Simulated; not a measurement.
# Ti2As2, PBE +U: a self-consistent calculation at fixed positions

Program: an electronic-structure code (development build), plane waves with its own PAW datasets. The cell is a known structure type with other elements put in, at an estimated volume. It was generated, and needn't be a real material.

## Input

Lengths are in Å, energies in eV and positions fractional. Keys for the starting density, mixing and convergence are left out.

```yaml
crystal:
  lattice:
    - [2.82466388, 2.82466388, 0.0]
    - [-2.82466388, 2.82466388, 0.0]
    - [0.0, 0.0, 5.64932777]
  atoms:
    - { symbol: Ti, position: [0.0, 0.0, 0.0], spin: 1.0 }
    - { symbol: Ti, position: [0.5, 0.5, 0.5], spin: 1.0 }
    - { symbol: As, position: [0.5, 0.0, 0.25] }
    - { symbol: As, position: [0.0, 0.5, 0.75] }
kpoints:
  mp_grid: { grid: [5, 5, 3], shift: [0.5, 0.5, 0.0] }
magnetization:
  spin_polarized: true
scf:
  occupations: { method: fermi_dirac }
hamiltonian:
  pseudopotentials: { kind: paw }
  xc: pbe
  hubbard:
    projectors: all-electron-ortho-atomic
    sites: [{ species: Ti, l: d, u_eff: 1.76 }]
basis:
  ecutwfc: 420
```

## Result

- Free energy: -14709.3742 eV per cell, -3677.3435 eV per atom (its zero depends on the PAW datasets)
- Energy extrapolated to zero smearing: -14709.3265 eV per cell
- Valence electrons: 54
- k-points at the start of the run: 38 (the crystal's symmetry wasn't imposed)
- Spin: collinear, with every site's spin moment under 0.01 μB

Electrons near each atom are the smooth valence density's integral over a sphere (radii in Å: Ti 1.40, As 1.40). The spheres may overlap, only waves up to 11 Å⁻¹ are summed, and the values aren't ionic charges.

| Atom | Electrons |
|---|---|
| Ti 1 | 10.94 |
| Ti 2 | 10.94 |
| As 3 | 14.44 |
| As 4 | 14.44 |

Long-wave Fourier components of the smooth valence density, as its integral over the cell times exp(-iG·r), in electrons:

| h k l | d, Å | Re | Im |
|---|---|---|---|
| 0 1 1 | 3.262 | 15.4 | -21.3 |
| 0 1 -1 | 3.262 | 15.4 | 21.3 |
| 1 0 1 | 3.262 | 15.4 | 21.3 |
| 1 0 -1 | 3.262 | 15.4 | -21.3 |
| 0 0 2 | 2.825 | -5.67 | 0.00 |
| 1 1 0 | 2.825 | -5.66 | 0.00 |
| 1 -1 0 | 2.825 | -5.66 | 0.00 |
| 1 1 2 | 1.997 | 24.0 | 0.00 |
| 1 1 -2 | 1.997 | 24.0 | 0.00 |
| 1 -1 2 | 1.997 | 24.0 | 0.00 |
| 1 -1 -2 | 1.997 | 24.0 | 0.00 |
| 0 2 0 | 1.997 | 24.0 | 0.00 |
| 2 0 0 | 1.997 | 24.0 | 0.00 |
| 0 1 3 | 1.703 | 7.59 | 11.8 |

This state isn't known to be the ground state.
